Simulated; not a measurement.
# Ni5Th, a composed functional: a self-consistent calculation at fixed positions

Program: an electronic-structure code (development build), plane waves with its own PAW datasets. The cell is a known structure type with other elements put in, at an estimated volume. It was generated, and needn't be a real material.

## Input

Lengths are in Å, energies in eV and positions fractional. Keys for the starting density, mixing and convergence are left out.

```yaml
crystal:
  lattice:
    - [2.504218, 4.337428, 0.0]
    - [-2.504218, 4.337428, 0.0]
    - [0.0, 0.0, 4.078664]
  atoms:
    - { symbol: Ni, position: [0.5, 0.5, 0.5] }
    - { symbol: Ni, position: [0.5, 0.0, 0.5] }
    - { symbol: Ni, position: [0.0, 0.5, 0.5] }
    - { symbol: Th, position: [0.0, 0.0, 0.0] }
    - { symbol: Ni, position: [0.3333, 0.3334, 0.0] }
    - { symbol: Ni, position: [0.6666, 0.6667, 0.0] }
kpoints:
  mp_grid: { grid: [3, 3, 3], shift: [0, 0, 0] }
magnetization:
  spin_polarized: false
scf:
  occupations: { method: fermi_dirac }
hamiltonian:
  pseudopotentials: { kind: paw }
  xc: { preset: r2scan0, exx: 0.397 }
basis:
  ecutwfc: 500
```

## Result

The hybrid ran on the mesh above. Its free energy and density were then corrected to a 4×4×5 mesh, by adding the change that an r2SCAN run showed between the two meshes.

- Free energy: -42442.1772 eV per cell, -7073.6962 eV per atom (its zero depends on the PAW datasets)
- Valence electrons: 102
- k-points at the start of the run: 8
- Spin: not polarised

Electrons near each atom are the smooth valence density's integral over a sphere (radii in Å: Ni 1.38, Th 1.40). The spheres may overlap, only waves up to 11 Å⁻¹ are summed, and the values aren't ionic charges.

| Atom | Electrons |
|---|---|
| Ni 1 | 17.91 |
| Ni 2 | 17.91 |
| Ni 3 | 17.91 |
| Th 4 | 8.38 |
| Ni 5 | 17.91 |
| Ni 6 | 17.91 |

Long-wave Fourier components of the smooth valence density, as its integral over the cell times exp(-iG·r), in electrons:

| h k l | d, Å | Re | Im |
|---|---|---|---|
| 0 1 0 | 4.337 | -24.9 | 0.00 |
| 1 0 0 | 4.337 | -24.9 | 0.00 |
| 1 1 0 | 4.337 | -24.9 | 0.00 |
| 0 0 1 | 4.079 | -9.29 | 0.00 |
| 0 1 1 | 2.971 | 3.64 | 0.00 |
| 0 1 -1 | 2.971 | 3.64 | 0.00 |
| 1 0 1 | 2.971 | 3.64 | 0.00 |
| 1 0 -1 | 2.971 | 3.64 | 0.00 |
| 1 1 1 | 2.971 | 3.66 | 0.00 |
| 1 1 -1 | 2.971 | 3.66 | 0.00 |
| 1 -1 0 | 2.504 | 14.8 | 0.02 |
| 1 2 0 | 2.504 | 14.8 | -0.01 |
| 2 1 0 | 2.504 | 14.8 | 0.01 |
| 0 2 0 | 2.169 | 23.9 | 0.01 |

This state isn't known to be the ground state.
